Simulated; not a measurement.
# BaAlAsH, r2SCAN: a self-consistent calculation at fixed positions

Program: an electronic-structure code (development build), plane waves with its own PAW datasets. The cell is a known structure type with other elements put in, then strained and with its atoms displaced. It was generated, and needn't be a real material.

## Input

Lengths are in Å, energies in eV and positions fractional. Keys for the starting density, mixing and convergence are left out.

```yaml
crystal:
  lattice:
    - [2.237332, 3.883657, 0.115714]
    - [-2.091962, 3.799728, 0.073133]
    - [0.051119, 0.130893, 5.423158]
  atoms:
    - { symbol: Ba, position: [0.97247, 0.979934, 0.982771] }
    - { symbol: Al, position: [0.646568, 0.683205, 0.560687] }
    - { symbol: As, position: [0.338288, 0.357214, 0.44016] }
    - { symbol: H, position: [0.665398, 0.676432, 0.888513] }
kpoints:
  mp_grid: { grid: [5, 5, 4], shift: [0.5, 0.0, 0.5] }
magnetization:
  spin_polarized: false
scf:
  occupations: { method: fermi_dirac, width: 0.0763 }
  lower_state_search: "off"
hamiltonian:
  pseudopotentials: { kind: paw }
  xc: r2scan
basis:
  ecutwfc: 500
```

## Result

- Free energy: -11387.8072 eV per cell, -2846.9518 eV per atom (its zero depends on the PAW datasets)
- Energy extrapolated to zero smearing: -11387.7869 eV per cell
- Valence electrons: 29
- k-points at the start of the run: 50
- Spin: not polarised

Electrons near each atom are the smooth valence density's integral over a sphere (radii in Å: Ba 1.40, Al 1.40, As 1.40, H 0.66). The spheres may overlap, only waves up to 11 Å⁻¹ are summed, and the values aren't ionic charges.

| Atom | Electrons |
|---|---|
| Ba 1 | 7.38 |
| Al 2 | 2.07 |
| As 3 | 14.10 |
| H 4 | 0.69 |

Long-wave Fourier components of the smooth valence density, as its integral over the cell times exp(-iG·r), in electrons:

| h k l | d, Å | Re | Im |
|---|---|---|---|
| 0 0 1 | 5.418 | -6.46 | -2.87 |
| 1 1 0 | 3.836 | -0.14 | 10.7 |
| 1 0 0 | 3.831 | -2.35 | -7.45 |
| 0 1 0 | 3.709 | -3.25 | -6.70 |
| 1 1 1 | 3.204 | 11.0 | -6.82 |
| 1 0 1 | 3.188 | 4.96 | 11.1 |
| 0 1 1 | 3.072 | 5.80 | 10.5 |
| 1 0 -1 | 3.071 | 12.3 | 6.85 |
| 1 1 -1 | 3.062 | 2.44 | -9.28 |
| 0 1 -1 | 3.049 | 12.9 | 5.55 |
| 0 0 2 | 2.709 | 9.73 | 7.44 |
| 1 1 2 | 2.265 | -5.11 | 4.09 |
| 1 0 2 | 2.255 | 2.54 | -7.39 |
| 2 1 0 | 2.239 | 9.78 | -0.99 |

This state isn't known to be the ground state.
